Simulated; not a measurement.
# Cd2C4N4, r2SCAN +U: a self-consistent calculation at fixed positions

Program: an electronic-structure code (development build), plane waves with its own PAW datasets. The cell is strained, with displaced atoms. It was generated, and needn't be a real material.

## Input

Lengths are in Å, energies in eV and positions fractional. Keys for the starting density, mixing and convergence are left out.

```yaml
crystal:
  lattice:
    - [6.171273, 0.025433, -0.023643]
    - [0.025433, 6.203862, -0.028683]
    - [-0.023643, -0.028683, 6.230106]
  atoms:
    - { symbol: Cd, position: [0.502066, 0.498614, 0.49931] }
    - { symbol: C, position: [0.188603, 0.195161, 0.189906] }
    - { symbol: C, position: [0.192966, 0.805402, 0.811492] }
    - { symbol: C, position: [0.807305, 0.806998, 0.191219] }
    - { symbol: C, position: [0.810138, 0.196052, 0.810422] }
    - { symbol: Cd, position: [0.000804, 0.99916, 0.003886] }
    - { symbol: "N", position: [0.29725, 0.304625, 0.299657] }
    - { symbol: "N", position: [0.298931, 0.704184, 0.701385] }
    - { symbol: "N", position: [0.702221, 0.699828, 0.298195] }
    - { symbol: "N", position: [0.696885, 0.303015, 0.699201] }
kpoints:
  mp_grid: { grid: [3, 3, 3], shift: [0.5, 0.0, 0.5] }
magnetization:
  spin_polarized: false
scf:
  occupations: { method: fermi_dirac, width: 0.0237 }
  lower_state_search: "off"
hamiltonian:
  pseudopotentials: { kind: paw }
  xc: r2scan
  hubbard:
    projectors: all-electron-ortho-atomic
    sites: [{ species: Cd, l: d, u_eff: 5.73 }]
basis:
  ecutwfc: 500
```

## Result

- Free energy: -19077.7718 eV per cell, -1907.7772 eV per atom (its zero depends on the PAW datasets)
- Energy extrapolated to zero smearing: -19077.7718 eV per cell
- Valence electrons: 76
- k-points at the start of the run: 14
- Spin: not polarised

Electrons near each atom are the smooth valence density's integral over a sphere (radii in Å: Cd 1.40, C 1.06, N 1.02). The spheres may overlap, only waves up to 11 Å⁻¹ are summed, and the values aren't ionic charges.

| Atom | Electrons |
|---|---|
| Cd 1 | 18.86 |
| C 2 | 4.59 |
| C 3 | 4.73 |
| C 4 | 4.64 |
| C 5 | 4.51 |
| Cd 6 | 19.38 |
| N 7 | 5.34 |
| N 8 | 5.42 |
| N 9 | 5.37 |
| N 10 | 5.31 |

Eigenvalues of the Hubbard occupation matrices (for one spin):

- Cd 1 4d: 0.99 1.00 1.00 1.00 1.00
- Cd 6 4d: 0.99 0.99 0.99 0.99 0.99

Long-wave Fourier components of the smooth valence density, as the integral over the cell of the density times exp(-iG·r), in electrons:

| h k l | d, Å | Re | Im |
|---|---|---|---|
| 0 0 1 | 6.230 | -0.34 | -0.55 |
| 0 1 0 | 6.204 | -0.92 | 0.04 |
| 1 0 0 | 6.171 | -0.44 | 0.10 |
| 0 1 -1 | 4.416 | 35.7 | 0.51 |
| 1 0 -1 | 4.401 | 35.5 | 0.19 |
| 1 1 0 | 4.393 | 35.6 | -0.17 |
| 0 1 1 | 4.376 | 35.5 | 0.05 |
| 1 0 1 | 4.368 | 35.7 | -0.86 |
| 1 -1 0 | 4.357 | 35.4 | -0.49 |
| 1 1 -1 | 3.610 | 0.00 | -21.5 |
| 1 -1 1 | 3.572 | 0.54 | -22.0 |
| 1 1 1 | 3.570 | 0.38 | 21.3 |
| 1 -1 -1 | 3.569 | -0.24 | 22.5 |
| 0 0 2 | 3.115 | 9.60 | -0.55 |

This state isn't known to be the ground state.
